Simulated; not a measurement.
# SeAg, PBEsol: a self-consistent calculation at fixed positions

Program: an electronic-structure code (development build), plane waves with its own PAW datasets. The system is an isolated atom, molecule or cluster in a periodic box.

## Input

Lengths are in Å, energies in eV and positions fractional. Keys for the starting density, mixing and convergence are left out.

```yaml
crystal:
  lattice:
    - [9.122658, 0.0, 0.0]
    - [0.0, 9.390506, 0.0]
    - [0.0, 0.0, 12.329549]
  atoms:
    - { symbol: Se, position: [0.0842, 0.619931, 0.035397] }
    - { symbol: Ag, position: [0.142218, 0.626677, 0.75263] }
kpoints:
  mp_grid: { grid: [1, 1, 1], shift: [0.0, 0.0, 0.0] }
magnetization:
  spin_polarized: false
scf:
  occupations: { method: fermi_dirac, width: 0.0242 }
  lower_state_search: "off"
hamiltonian:
  pseudopotentials: { kind: paw }
  xc: pbesol
basis:
  ecutwfc: 420
```

## Result

- Free energy: -12940.9574 eV per cell, -6470.4787 eV per atom (its zero depends on the PAW datasets)
- Energy extrapolated to zero smearing: -12940.9302 eV per cell
- Valence electrons: 35
- k-points at the start of the run: 1
- Spin: not polarised

Electrons near each atom are the smooth valence density's integral over a sphere (radii in Å: Se 1.40, Ag 1.40). The spheres may overlap, only waves up to 11 Å⁻¹ are summed, and the values aren't ionic charges.

| Atom | Electrons |
|---|---|
| Se 1 | 14.53 |
| Ag 2 | 17.71 |

Long-wave Fourier components of the smooth valence density, as its integral over the cell times exp(-iG·r), in electrons:

| h k l | d, Å | Re | Im |
|---|---|---|---|
| 0 0 1 | 12.329 | 15.8 | 14.8 |
| 0 1 0 | 9.390 | -23.8 | 23.4 |
| 1 0 0 | 9.123 | 24.5 | -21.7 |
| 0 1 1 | 7.471 | -21.1 | 0.43 |
| 0 1 -1 | 7.471 | -0.68 | 20.1 |
| 1 0 1 | 7.333 | 24.7 | 0.47 |
| 1 0 -1 | 7.333 | 0.91 | -15.8 |
| 1 1 0 | 6.543 | -2.14 | 31.0 |
| 1 -1 0 | 6.543 | -31.3 | -1.59 |
| 0 0 2 | 6.165 | -3.77 | -5.50 |
| 1 1 1 | 5.780 | -17.5 | 16.5 |
| 1 1 -1 | 5.780 | 9.68 | 10.8 |
| 1 -1 1 | 5.780 | -16.2 | -16.6 |
| 1 -1 -1 | 5.780 | -11.6 | 10.5 |

This state isn't known to be the ground state.
